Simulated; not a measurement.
# Al4Sb3Te, PBE: a self-consistent calculation at fixed positions

Program: an electronic-structure code (development build), plane waves with its own PAW datasets. The cell is a crystal's, with a point defect. It was generated, and needn't be a real material.

## Input

Lengths are in Å, energies in eV and positions fractional. Keys for the starting density, mixing and convergence are left out.

```yaml
crystal:
  lattice:
    - [-3.0054, -0.062384, 3.112467]
    - [2.895441, -5.870712, 3.127275]
    - [3.12907, 5.979574, 3.11137]
  atoms:
    - { symbol: Al, position: [0.9975, 0.364937, 0.125264] }
    - { symbol: Al, position: [0.983467, 0.857037, 0.593279] }
    - { symbol: Al, position: [0.528135, 0.381035, 0.633012] }
    - { symbol: Al, position: [0.492613, 0.884885, 0.128711] }
    - { symbol: Sb, position: [0.022613, 0.983012, 0.011496] }
    - { symbol: Te, position: [0.032359, 0.511598, 0.509625] }
    - { symbol: Sb, position: [0.476385, 0.008932, 0.490895] }
    - { symbol: Sb, position: [0.510415, 0.498521, 0.0157] }
kpoints:
  mp_grid: { grid: [4, 3, 3], shift: [0.0, 0.5, 0.5] }
magnetization:
  spin_polarized: false
scf:
  occupations: { method: fermi_dirac, width: 0.0482 }
  lower_state_search: "off"
hamiltonian:
  pseudopotentials: { kind: paw }
  xc: pbe
basis:
  ecutwfc: 420
```

## Result

- Free energy: -28582.9198 eV per cell, -3572.8650 eV per atom (its zero depends on the PAW datasets)
- Energy extrapolated to zero smearing: -28582.9090 eV per cell
- Valence electrons: 73
- k-points at the start of the run: 19
- Spin: not polarised

Electrons near each atom are the smooth valence density's integral over a sphere (radii in Å: Al 1.40, Sb 1.40, Te 1.40). The spheres may overlap, only waves up to 11 Å⁻¹ are summed, and the values aren't ionic charges.

| Atom | Electrons |
|---|---|
| Al 1 | 2.12 |
| Al 2 | 2.18 |
| Al 3 | 2.11 |
| Al 4 | 2.31 |
| Sb 5 | 13.35 |
| Te 6 | 14.35 |
| Sb 7 | 13.34 |
| Sb 8 | 13.32 |

Long-wave Fourier components of the smooth valence density, as its integral over the cell times exp(-iG·r), in electrons:

| h k l | d, Å | Re | Im |
|---|---|---|---|
| 0 0 1 | 7.083 | -1.09 | -2.50 |
| 0 1 0 | 6.907 | -0.90 | 1.63 |
| 0 1 -1 | 5.922 | 0.76 | 2.20 |
| 0 1 1 | 4.333 | 0.70 | -0.93 |
| 1 0 0 | 4.322 | 0.43 | -4.65 |
| 1 1 0 | 3.742 | -0.11 | 0.99 |
| 1 0 1 | 3.708 | -0.84 | 4.14 |
| 1 0 -1 | 3.672 | -0.47 | 1.34 |
| 0 1 -2 | 3.629 | -0.62 | -1.59 |
| 1 -1 0 | 3.591 | -0.72 | -4.05 |
| 0 2 -1 | 3.557 | -0.95 | 6.63 |
| 1 1 -1 | 3.542 | 40.7 | -4.56 |
| 0 0 2 | 3.541 | 40.8 | -6.96 |
| 0 2 0 | 3.454 | 39.8 | 2.82 |

This state isn't known to be the ground state.
